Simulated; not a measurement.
# BiGa2Zn2, r2SCAN: a self-consistent calculation at fixed positions

Program: an electronic-structure code (development build), plane waves with its own PAW datasets. The cell is a known structure type with other elements put in, at an estimated volume. It was generated, and needn't be a real material.

## Input

Lengths are in Å, energies in eV and positions fractional. Keys for the starting density, mixing and convergence are left out.

```yaml
crystal:
  lattice:
    - [0.0, 3.923364, 0.0]
    - [3.923364, 0.0, 0.0]
    - [1.961682, 1.961682, -6.456614]
  atoms:
    - { symbol: Bi, position: [0.0, 0.0, 0.0] }
    - { symbol: Ga, position: [0.3607, 0.3607, 0.2786] }
    - { symbol: Ga, position: [0.6393, 0.6393, 0.7214] }
    - { symbol: Zn, position: [0.75, 0.25, 0.5] }
    - { symbol: Zn, position: [0.25, 0.75, 0.5] }
kpoints:
  mp_grid: { grid: [5, 5, 3], shift: [0.5, 0.5, 0.0] }
magnetization:
  spin_polarized: false
scf:
  occupations: { method: cold, width: 0.0108 }
  lower_state_search: "off"
hamiltonian:
  pseudopotentials: { kind: paw }
  xc: r2scan
basis:
  ecutwfc: 500
```

## Result

- Free energy: -26641.3329 eV per cell, -5328.2666 eV per atom (its zero depends on the PAW datasets)
- Energy extrapolated to zero smearing: -26641.3329 eV per cell
- Valence electrons: 65
- k-points at the start of the run: 24
- Spin: not polarised

Electrons near each atom are the smooth valence density's integral over a sphere (radii in Å: Bi 1.40, Ga 1.40, Zn 1.40). The spheres may overlap, only waves up to 11 Å⁻¹ are summed, and the values aren't ionic charges.

| Atom | Electrons |
|---|---|
| Bi 1 | 12.70 |
| Ga 2 | 12.15 |
| Ga 3 | 12.15 |
| Zn 4 | 11.54 |
| Zn 5 | 11.54 |

Long-wave Fourier components of the smooth valence density, as its integral over the cell times exp(-iG·r), in electrons:

| h k l | d, Å | Re | Im |
|---|---|---|---|
| 0 0 1 | 6.457 | -13.4 | 0.00 |
| 0 1 0 | 3.754 | -3.31 | 0.00 |
| 0 1 1 | 3.754 | -3.32 | 0.00 |
| 1 0 0 | 3.754 | -3.31 | 0.00 |
| 1 0 1 | 3.754 | -3.32 | 0.00 |
| 0 0 2 | 3.228 | 8.35 | 0.00 |
| 0 1 2 | 2.900 | 23.0 | 0.00 |
| 0 1 -1 | 2.900 | 23.1 | 0.00 |
| 1 0 2 | 2.900 | 23.0 | 0.00 |
| 1 0 -1 | 2.900 | 23.1 | 0.00 |
| 1 1 1 | 2.774 | 8.42 | 0.00 |
| 1 -1 0 | 2.774 | 8.36 | 0.00 |
| 1 1 0 | 2.549 | 18.7 | 0.00 |
| 1 1 2 | 2.549 | 18.7 | 0.00 |

This state isn't known to be the ground state.
